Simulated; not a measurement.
# Tl3LuPbBSc3, PBE: a self-consistent calculation at fixed positions

Program: an electronic-structure code (development build), plane waves with its own PAW datasets. The cell is a stack of two films. It was generated, and needn't be a real material.

## Input

Lengths are in Å, energies in eV and positions fractional. Keys for the starting density, mixing and convergence are left out.

```yaml
crystal:
  lattice:
    - [4.59237, 0.016489, -0.017928]
    - [-0.016489, -4.594892, 0.035633]
    - [-0.037924, -0.075377, 9.657998]
  atoms:
    - { symbol: Tl, position: [0.43019, 0.131905, 0.362063] }
    - { symbol: Tl, position: [0.951506, 0.124938, 0.125325] }
    - { symbol: Tl, position: [0.955799, 0.651608, 0.359551] }
    - { symbol: Lu, position: [0.421408, 0.624245, 0.120769] }
    - { symbol: Pb, position: [0.250058, 0.080268, 0.845191] }
    - { symbol: B, position: [0.743478, 0.591736, 0.621275] }
    - { symbol: Sc, position: [0.72918, 0.079538, 0.631783] }
    - { symbol: Sc, position: [0.269294, 0.571451, 0.627762] }
    - { symbol: Sc, position: [0.741356, 0.598249, 0.852461] }
kpoints:
  mp_grid: { grid: [4, 4, 2], shift: [0.0, 0.5, 0.0] }
magnetization:
  spin_polarized: false
scf:
  occupations: { method: fermi_dirac }
  lower_state_search: "off"
hamiltonian:
  pseudopotentials: { kind: paw }
  xc: pbe
basis:
  ecutwfc: 420
```

## Result

- Free energy: -67535.1947 eV per cell, -7503.9105 eV per atom (its zero depends on the PAW datasets)
- Energy extrapolated to zero smearing: -67535.1150 eV per cell
- Valence electrons: 114
- k-points at the start of the run: 16
- Spin: not polarised

Electrons near each atom are the smooth valence density's integral over a sphere (radii in Å: Tl 1.40, Lu 1.40, Pb 1.40, B 1.15, Sc 1.40). The spheres may overlap, only waves up to 11 Å⁻¹ are summed, and the values aren't ionic charges.

| Atom | Electrons |
|---|---|
| Tl 1 | 11.38 |
| Tl 2 | 11.39 |
| Tl 3 | 11.37 |
| Lu 4 | 22.81 |
| Pb 5 | 12.21 |
| B 6 | 2.91 |
| Sc 7 | 9.72 |
| Sc 8 | 9.72 |
| Sc 9 | 9.63 |

Long-wave Fourier components of the smooth valence density, as its integral over the cell times exp(-iG·r), in electrons:

| h k l | d, Å | Re | Im |
|---|---|---|---|
| 0 0 1 | 9.657 | 7.68 | -7.63 |
| 0 0 2 | 4.829 | -9.80 | -12.7 |
| 0 1 0 | 4.594 | -6.69 | 9.13 |
| 1 0 0 | 4.592 | -11.2 | -8.13 |
| 0 1 1 | 4.174 | 1.70 | 9.94 |
| 1 0 -1 | 4.160 | -0.15 | -9.78 |
| 1 0 1 | 4.135 | -11.0 | -2.64 |
| 0 1 -1 | 4.124 | -9.25 | -0.61 |
| 0 1 2 | 3.354 | 5.30 | 12.3 |
| 1 0 -2 | 3.341 | 1.10 | -9.96 |
| 1 0 2 | 3.315 | -3.14 | 10.8 |
| 0 1 -2 | 3.303 | -9.39 | -10.3 |
| 1 -1 0 | 3.260 | 6.92 | 7.49 |
| 1 1 0 | 3.236 | 8.62 | -3.28 |

This state isn't known to be the ground state.
